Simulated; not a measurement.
# S4SbCu3, r2SCAN: a self-consistent calculation at fixed positions

Program: an electronic-structure code (development build), plane waves with its own PAW datasets. The cell is strained, with displaced atoms. It was generated, and needn't be a real material.

## Input

Lengths are in Å, energies in eV and positions fractional. Keys for the starting density, mixing and convergence are left out.

```yaml
crystal:
  lattice:
    - [-0.066871, 5.390801, -0.04]
    - [5.391064, -0.066871, 0.01083]
    - [2.651285, 2.701895, -5.342973]
  atoms:
    - { symbol: S, position: [0.621856, 0.615725, 0.262705] }
    - { symbol: S, position: [0.383287, 0.881841, 0.738845] }
    - { symbol: S, position: [0.121727, 0.127985, 0.270176] }
    - { symbol: S, position: [0.892361, 0.372226, 0.765367] }
    - { symbol: Sb, position: [0.0018, 0.999156, 0.000802] }
    - { symbol: Cu, position: [0.266377, 0.749645, 0.49344] }
    - { symbol: Cu, position: [0.776665, 0.241523, 0.489899] }
    - { symbol: Cu, position: [0.481092, 0.478678, 0.008788] }
kpoints:
  mp_grid: { grid: [4, 4, 4], shift: [0.5, 0.0, 0.0] }
magnetization:
  spin_polarized: false
scf:
  occupations: { method: fermi_dirac }
  lower_state_search: "off"
hamiltonian:
  pseudopotentials: { kind: paw }
  xc: r2scan
basis:
  ecutwfc: 500
```

## Result

- Free energy: -30018.1297 eV per cell, -3752.2662 eV per atom (its zero depends on the PAW datasets)
- Energy extrapolated to zero smearing: -30018.1261 eV per cell
- Valence electrons: 96
- k-points at the start of the run: 32
- Spin: not polarised

Electrons near each atom are the smooth valence density's integral over a sphere (radii in Å: S 1.32, Sb 1.40, Cu 1.40). The spheres may overlap, only waves up to 11 Å⁻¹ are summed, and the values aren't ionic charges.

| Atom | Electrons |
|---|---|
| S 1 | 5.50 |
| S 2 | 5.48 |
| S 3 | 5.62 |
| S 4 | 5.53 |
| Sb 5 | 13.35 |
| Cu 6 | 18.80 |
| Cu 7 | 18.80 |
| Cu 8 | 18.67 |

Long-wave Fourier components of the smooth valence density, as the integral over the cell of the density times exp(-iG·r), in electrons:

| h k l | d, Å | Re | Im |
|---|---|---|---|
| 0 0 1 | 5.328 | -5.91 | -2.82 |
| 1 0 1 | 4.838 | -5.33 | -0.43 |
| 0 1 0 | 4.817 | -4.32 | -2.62 |
| 0 1 1 | 4.802 | -7.17 | -1.34 |
| 1 0 0 | 4.781 | -3.93 | -2.48 |
| 1 -1 0 | 3.859 | -5.19 | 5.30 |
| 1 1 1 | 3.765 | -6.01 | 4.47 |
| 1 -1 1 | 3.145 | 52.4 | -15.8 |
| 1 -1 -1 | 3.106 | 52.4 | 5.23 |
| 1 1 2 | 3.086 | 54.7 | 12.7 |
| 1 1 0 | 3.063 | 52.2 | -10.3 |
| 1 0 2 | 2.986 | -6.07 | 0.63 |
| 0 1 -1 | 2.971 | -6.46 | -3.13 |
| 0 1 2 | 2.961 | -3.70 | -0.43 |

This state isn't known to be the ground state.
